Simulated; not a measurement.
# LaB2Au2, a composed functional: a self-consistent calculation at fixed positions

Program: an electronic-structure code (development build), plane waves with its own PAW datasets. The cell is a known structure type with other elements put in, at an estimated volume. It was generated, and needn't be a real material.

## Input

Lengths are in Å, energies in eV and positions fractional. Keys for the starting density, mixing and convergence are left out.

```yaml
crystal:
  lattice:
    - [0.0, 4.099327, 0.0]
    - [4.099327, 0.0, 0.0]
    - [2.049664, 2.049664, -4.811062]
  atoms:
    - { symbol: La, position: [0.0, 0.0, 0.0] }
    - { symbol: B, position: [0.39, 0.39, 0.22] }
    - { symbol: B, position: [0.61, 0.61, 0.78] }
    - { symbol: Au, position: [0.75, 0.25, 0.5] }
    - { symbol: Au, position: [0.25, 0.75, 0.5] }
kpoints:
  mp_grid: { grid: [3, 3, 3], shift: [0, 0, 0] }
magnetization:
  spin_polarized: false
scf:
  occupations: { method: fermi_dirac }
hamiltonian:
  pseudopotentials: { kind: paw }
  xc: { preset: r2scan0, exx: 0.325 }
basis:
  ecutwfc: 500
```

## Result

The hybrid ran on the mesh above. Its free energy and density were then corrected to a 5×5×4 mesh, by adding the change that an r2SCAN run showed between the two meshes.

- Free energy: -32896.5211 eV per cell, -6579.3042 eV per atom (its zero depends on the PAW datasets)
- Valence electrons: 55
- k-points at the start of the run: 6
- Spin: not polarised

Electrons near each atom are the smooth valence density's integral over a sphere (radii in Å: La 1.40, B 1.15, Au 1.40). The spheres may overlap, only waves up to 11 Å⁻¹ are summed, and the values aren't ionic charges.

| Atom | Electrons |
|---|---|
| La 1 | 8.18 |
| B 2 | 2.47 |
| B 3 | 2.47 |
| Au 4 | 18.07 |
| Au 5 | 18.07 |

Long-wave Fourier components of the smooth valence density, as its integral over the cell times exp(-iG·r), in electrons:

| h k l | d, Å | Re | Im |
|---|---|---|---|
| 0 0 1 | 4.811 | -23.2 | 0.00 |
| 0 1 0 | 3.771 | 2.73 | 0.00 |
| 1 0 0 | 3.771 | 2.73 | 0.00 |
| 0 1 1 | 3.771 | 2.73 | 0.00 |
| 1 0 1 | 3.771 | 2.73 | 0.00 |
| 1 1 1 | 2.899 | -16.6 | 0.00 |
| 1 -1 0 | 2.899 | -16.6 | 0.00 |
| 0 1 2 | 2.526 | 3.57 | 0.00 |
| 0 1 -1 | 2.526 | 3.57 | 0.00 |
| 1 0 2 | 2.526 | 3.57 | 0.00 |
| 1 0 -1 | 2.526 | 3.57 | 0.00 |
| 1 1 0 | 2.483 | 22.3 | 0.00 |
| 1 1 2 | 2.483 | 22.3 | 0.00 |
| 1 -1 1 | 2.483 | 22.3 | 0.00 |

This state isn't known to be the ground state.
